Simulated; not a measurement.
# Au4Si4, a composed functional: a self-consistent calculation at fixed positions

Program: an electronic-structure code (development build), plane waves with its own PAW datasets. The cell is a known structure type with other elements put in, then strained and with its atoms displaced. It was generated, and needn't be a real material.

## Input

Lengths are in Å, energies in eV and positions fractional. Keys for the starting density, mixing and convergence are left out.

```yaml
crystal:
  lattice:
    - [6.426664, -0.156092, -0.031302]
    - [-0.142501, 5.723107, 0.055597]
    - [-0.017256, 0.033573, 3.609019]
  atoms:
    - { symbol: Au, position: [0.195112, 0.009091, 0.233833] }
    - { symbol: Au, position: [0.824015, 0.98331, 0.743715] }
    - { symbol: Au, position: [0.678526, 0.5022, 0.76779] }
    - { symbol: Au, position: [0.298416, 0.496878, 0.204345] }
    - { symbol: Si, position: [0.575709, 0.201632, 0.243137] }
    - { symbol: Si, position: [0.422769, 0.823533, 0.738587] }
    - { symbol: Si, position: [0.081633, 0.304806, 0.737135] }
    - { symbol: Si, position: [0.902296, 0.690236, 0.238137] }
kpoints:
  mp_grid: { grid: [3, 3, 5], shift: [0.0, 0.5, 0.0] }
magnetization:
  spin_polarized: false
scf:
  occupations: { method: fermi_dirac }
  lower_state_search: "off"
hamiltonian:
  pseudopotentials: { kind: paw }
  xc:
    exchange: { pbe: { weight: 1.0, kappa: 0.831, mu: 0.2595 } }
    correlation: pbesol
basis:
  ecutwfc: 420
```

## Result

- Free energy: -55492.4556 eV per cell, -6936.5569 eV per atom (its zero depends on the PAW datasets)
- Energy extrapolated to zero smearing: -55492.4127 eV per cell
- Valence electrons: 92
- k-points at the start of the run: 23
- Spin: not polarised

Electrons near each atom are the smooth valence density's integral over a sphere (radii in Å: Au 1.40, Si 1.40). The spheres may overlap, only waves up to 11 Å⁻¹ are summed, and the values aren't ionic charges.

| Atom | Electrons |
|---|---|
| Au 1 | 18.11 |
| Au 2 | 18.12 |
| Au 3 | 18.15 |
| Au 4 | 18.11 |
| Si 5 | 3.41 |
| Si 6 | 3.39 |
| Si 7 | 3.54 |
| Si 8 | 3.50 |

Long-wave Fourier components of the smooth valence density, as its integral over the cell times exp(-iG·r), in electrons:

| h k l | d, Å | Re | Im |
|---|---|---|---|
| 1 0 0 | 6.421 | 0.64 | -1.47 |
| 0 1 0 | 5.717 | 0.00 | 0.48 |
| 1 -1 0 | 4.378 | 22.8 | -0.63 |
| 1 1 0 | 4.170 | 16.7 | 0.21 |
| 0 0 1 | 3.608 | 6.10 | 0.53 |
| 2 0 0 | 3.210 | -32.3 | -0.44 |
| 1 0 -1 | 3.158 | 40.6 | -3.19 |
| 1 0 1 | 3.134 | -43.2 | -3.79 |
| 0 1 1 | 3.078 | -6.31 | -0.34 |
| 0 1 -1 | 3.026 | -1.69 | 0.10 |
| 2 -1 0 | 2.860 | 5.01 | 4.58 |
| 0 2 0 | 2.859 | 41.9 | 1.36 |
| 1 -1 -1 | 2.813 | 4.11 | -2.76 |
| 1 -1 1 | 2.757 | -0.38 | 3.26 |

This state isn't known to be the ground state.
